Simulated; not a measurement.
# Ga4Cl8H4, RPBE: a self-consistent calculation at fixed positions

Program: an electronic-structure code (development build), plane waves with its own PAW datasets. The cell is a known structure type with other elements put in, at an estimated volume, with no exact symmetry. It was generated, and needn't be a real material.

## Input

Lengths are in Å, energies in eV and positions fractional. Keys for the starting density, mixing and convergence are left out.

```yaml
crystal:
  lattice:
    - [6.28865508, 0.120479, 0.04838137]
    - [3.02844223, -6.1776606, -0.00302978]
    - [0.53875085, -0.03327903, -9.73223835]
  atoms:
    - { symbol: Ga, position: [0.355819, 0.712176, 0.447923] }
    - { symbol: Ga, position: [0.921243, 0.735361, 0.063695] }
    - { symbol: Ga, position: [0.682522, 0.235906, 0.596476] }
    - { symbol: Ga, position: [0.086398, 0.252334, 0.926358] }
    - { symbol: Cl, position: [0.969196, 0.790468, 0.410055] }
    - { symbol: Cl, position: [0.239114, 0.780364, 0.081895] }
    - { symbol: Cl, position: [0.034266, 0.211984, 0.567493] }
    - { symbol: Cl, position: [0.763384, 0.222951, 0.910719] }
    - { symbol: Cl, position: [0.437965, 0.629746, 0.642615] }
    - { symbol: Cl, position: [0.911784, 0.633544, 0.854085] }
    - { symbol: Cl, position: [0.581807, 0.351849, 0.37118] }
    - { symbol: Cl, position: [0.051359, 0.359767, 0.152715] }
    - { symbol: H, position: [0.404578, 0.896161, 0.371805] }
    - { symbol: H, position: [0.695999, 0.894687, 0.114551] }
    - { symbol: H, position: [0.605521, 0.111116, 0.626016] }
    - { symbol: H, position: [0.286806, 0.113812, 0.861941] }
kpoints:
  mp_grid: { grid: [3, 3, 2], shift: [0.0, 0.5, 0.5] }
magnetization:
  spin_polarized: false
scf:
  occupations: { method: cold, width: 0.1147 }
  lower_state_search: "off"
hamiltonian:
  pseudopotentials: { kind: paw }
  xc: rpbe
basis:
  ecutwfc: 420
```

## Result

- Free energy: -23893.0348 eV per cell, -1493.3147 eV per atom (its zero depends on the PAW datasets)
- Energy extrapolated to zero smearing: -23893.0348 eV per cell
- Valence electrons: 112
- k-points at the start of the run: 9
- Spin: not polarised

Electrons near each atom are the smooth valence density's integral over a sphere (radii in Å: Ga 1.40, Cl 1.28, H 0.66). The spheres may overlap, only waves up to 11 Å⁻¹ are summed, and the values aren't ionic charges.

| Atom | Electrons |
|---|---|
| Ga 1 | 12.52 |
| Ga 2 | 12.42 |
| Ga 3 | 12.56 |
| Ga 4 | 12.44 |
| Cl 5 | 6.23 |
| Cl 6 | 6.27 |
| Cl 7 | 6.27 |
| Cl 8 | 6.29 |
| Cl 9 | 6.41 |
| Cl 10 | 6.29 |
| Cl 11 | 6.26 |
| Cl 12 | 6.22 |
| H 13 | 0.66 |
| H 14 | 0.72 |
| H 15 | 0.97 |
| H 16 | 0.79 |

Long-wave Fourier components of the smooth valence density, as its integral over the cell times exp(-iG·r), in electrons:

| h k l | d, Å | Re | Im |
|---|---|---|---|
| 0 0 1 | 9.736 | -0.59 | 3.35 |
| 0 1 0 | 6.234 | -10.4 | -0.95 |
| 1 0 0 | 5.696 | 18.4 | 2.68 |
| 1 1 0 | 5.524 | 18.0 | -1.01 |
| 0 1 1 | 5.271 | 18.5 | 1.17 |
| 0 1 -1 | 5.230 | -18.0 | -0.63 |
| 1 0 1 | 5.003 | 23.3 | -1.56 |
| 1 1 1 | 4.902 | -24.8 | 1.26 |
| 0 0 2 | 4.868 | 33.0 | -1.24 |
| 1 0 -1 | 4.834 | 39.1 | 1.45 |
| 1 1 -1 | 4.712 | -38.4 | -2.62 |
| 0 1 2 | 3.853 | 2.87 | 3.01 |
| 0 1 -2 | 3.821 | 1.39 | 5.88 |
| 1 0 2 | 3.775 | 15.1 | -1.75 |

This state isn't known to be the ground state.
